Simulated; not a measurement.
# Sm2Ni2Al8, r2SCAN: a self-consistent calculation at fixed positions

Program: an electronic-structure code (development build), plane waves with its own PAW datasets. The cell is strained, with displaced atoms. It was generated, and needn't be a real material.

## Input

Lengths are in Å, energies in eV and positions fractional. Keys for the starting density, mixing and convergence are left out.

```yaml
crystal:
  lattice:
    - [4.111151, -0.032372, -0.03369]
    - [2.117168, -7.824314, -0.069003]
    - [0.054384, -0.044252, -6.669399]
  atoms:
    - { symbol: Sm, position: [0.364781, 0.225869, 0.744198] }
    - { symbol: Sm, position: [0.622904, 0.748546, 0.303063] }
    - { symbol: Ni, position: [0.741745, 0.523562, 0.763084] }
    - { symbol: Ni, position: [0.286701, 0.451696, 0.253184] }
    - { symbol: Al, position: [0.142783, 0.636685, 0.980876] }
    - { symbol: Al, position: [0.830983, 0.35597, 0.451423] }
    - { symbol: Al, position: [0.827594, 0.383071, 0.024538] }
    - { symbol: Al, position: [0.113293, 0.65488, 0.508045] }
    - { symbol: Al, position: [0.641737, 0.861375, 0.718763] }
    - { symbol: Al, position: [0.465218, 0.132213, 0.257432] }
    - { symbol: Al, position: [0.004562, 0.004772, 0.001162] }
    - { symbol: Al, position: [0.010959, 0.014221, 0.471081] }
kpoints:
  mp_grid: { grid: [5, 3, 3], shift: [0.5, 0.5, 0.5] }
magnetization:
  spin_polarized: false
scf:
  occupations: { method: methfessel_paxton, width: 0.2966 }
hamiltonian:
  pseudopotentials: { kind: paw }
  xc: r2scan
basis:
  ecutwfc: 500
```

## Result

- Free energy: -32522.8113 eV per cell, -2710.2343 eV per atom (its zero depends on the PAW datasets)
- Energy extrapolated to zero smearing: -32522.8237 eV per cell
- Valence electrons: 92
- k-points at the start of the run: 23
- Spin: not polarised

Electrons near each atom are the smooth valence density's integral over a sphere (radii in Å: Sm 1.40, Ni 1.38, Al 1.40). The spheres may overlap, only waves up to 11 Å⁻¹ are summed, and the values aren't ionic charges.

| Atom | Electrons |
|---|---|
| Sm 1 | 13.82 |
| Sm 2 | 14.01 |
| Ni 3 | 17.88 |
| Ni 4 | 17.95 |
| Al 5 | 2.14 |
| Al 6 | 2.25 |
| Al 7 | 2.50 |
| Al 8 | 2.47 |
| Al 9 | 2.09 |
| Al 10 | 2.13 |
| Al 11 | 1.95 |
| Al 12 | 2.16 |

Long-wave Fourier components of the smooth valence density, as its integral over the cell times exp(-iG·r), in electrons:

| h k l | d, Å | Re | Im |
|---|---|---|---|
| 0 1 0 | 7.807 | -29.7 | -2.35 |
| 0 0 1 | 6.668 | -4.46 | -0.40 |
| 0 1 1 | 5.104 | 11.9 | -2.06 |
| 0 1 -1 | 5.038 | -15.3 | -4.90 |
| 1 1 0 | 3.990 | -18.1 | -1.45 |
| 1 0 0 | 3.960 | -16.0 | 0.81 |
| 0 2 0 | 3.903 | 7.23 | 0.60 |
| 1 1 1 | 3.453 | 19.6 | -1.98 |
| 1 0 1 | 3.423 | -12.7 | 2.12 |
| 1 1 -1 | 3.396 | -14.4 | 3.12 |
| 0 2 1 | 3.388 | 19.0 | 1.29 |
| 1 0 -1 | 3.386 | 17.8 | -3.42 |
| 0 2 -1 | 3.350 | -9.00 | -1.99 |
| 0 0 2 | 3.334 | -42.6 | 8.63 |

This state isn't known to be the ground state.
